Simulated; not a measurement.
# RbF3Co, a composed functional: a self-consistent calculation at fixed positions

Program: an electronic-structure code (development build), plane waves with its own PAW datasets. The cell is a known structure type with other elements put in, then strained and with its atoms displaced. It was generated, and needn't be a real material.

## Input

Lengths are in Å, energies in eV and positions fractional. Keys for the starting density, mixing and convergence are left out.

```yaml
crystal:
  lattice:
    - [4.22113, -0.009432, 0.037328]
    - [-0.009432, 4.223601, 0.059727]
    - [0.037328, 0.059727, 4.165091]
  atoms:
    - { symbol: Rb, position: [0.014293, 0.997663, 0.994189] }
    - { symbol: F, position: [0.000417, 0.509957, 0.487614] }
    - { symbol: F, position: [0.511635, 0.004387, 0.496866] }
    - { symbol: F, position: [0.495166, 0.509751, 0.006128] }
    - { symbol: Co, position: [0.493233, 0.498852, 0.504573], spin: 3.0 }
kpoints:
  mp_grid: { grid: [4, 4, 4], shift: [0, 0, 0] }
magnetization:
  spin_polarized: true
scf:
  occupations: { method: fermi_dirac, width: 0.0706 }
hamiltonian:
  pseudopotentials: { kind: paw }
  xc: { exchange: pbesol, correlation: pbesol, exx: { coeff: 0.121 } }
basis:
  ecutwfc: 420
```

## Result

- Free energy: -10729.4553 eV per cell, -2145.8911 eV per atom (its zero depends on the PAW datasets)
- Energy extrapolated to zero smearing: -10729.4553 eV per cell
- Valence electrons: 47
- k-points at the start of the run: 36
- Spin: collinear
- Total spin moment of the cell: about 3.0 μB

Electrons near each atom are the smooth valence density's integral over a sphere (radii in Å: Rb 1.40, F 0.96, Co 1.39). The spheres may overlap, only waves up to 11 Å⁻¹ are summed, and the values aren't ionic charges. The spin moments are the program's own, from other spheres that don't overlap.

| Atom | Electrons | Spin moment, μB |
|---|---|---|
| Rb 1 | 7.47 | 0.00 |
| F 2 | 6.71 | 0.06 |
| F 3 | 6.70 | 0.06 |
| F 4 | 6.71 | 0.06 |
| Co 5 | 16.14 | 2.64 |

Long-wave Fourier components of the smooth valence density, as its integral over the cell times exp(-iG·r), in electrons:

| h k l | d, Å | Re | Im |
|---|---|---|---|
| 0 1 0 | 4.222 | -14.5 | 0.59 |
| 1 0 0 | 4.221 | -14.5 | -0.87 |
| 0 0 1 | 4.163 | -14.5 | -0.24 |
| 0 1 1 | 3.008 | 11.1 | 0.63 |
| 1 -1 0 | 2.992 | 10.9 | 0.43 |
| 1 0 1 | 2.991 | 11.0 | -0.71 |
| 1 1 0 | 2.978 | 11.0 | 1.05 |
| 1 0 -1 | 2.938 | 10.8 | -0.08 |
| 0 1 -1 | 2.923 | 10.7 | -0.03 |
| 1 1 1 | 2.461 | 6.38 | -1.03 |
| 1 -1 -1 | 2.438 | 6.29 | -0.91 |
| 1 -1 1 | 2.421 | 6.21 | 0.52 |
| 1 1 -1 | 2.385 | 6.04 | -2.39 |
| 0 2 0 | 2.111 | 24.8 | -1.06 |

This state isn't known to be the ground state.
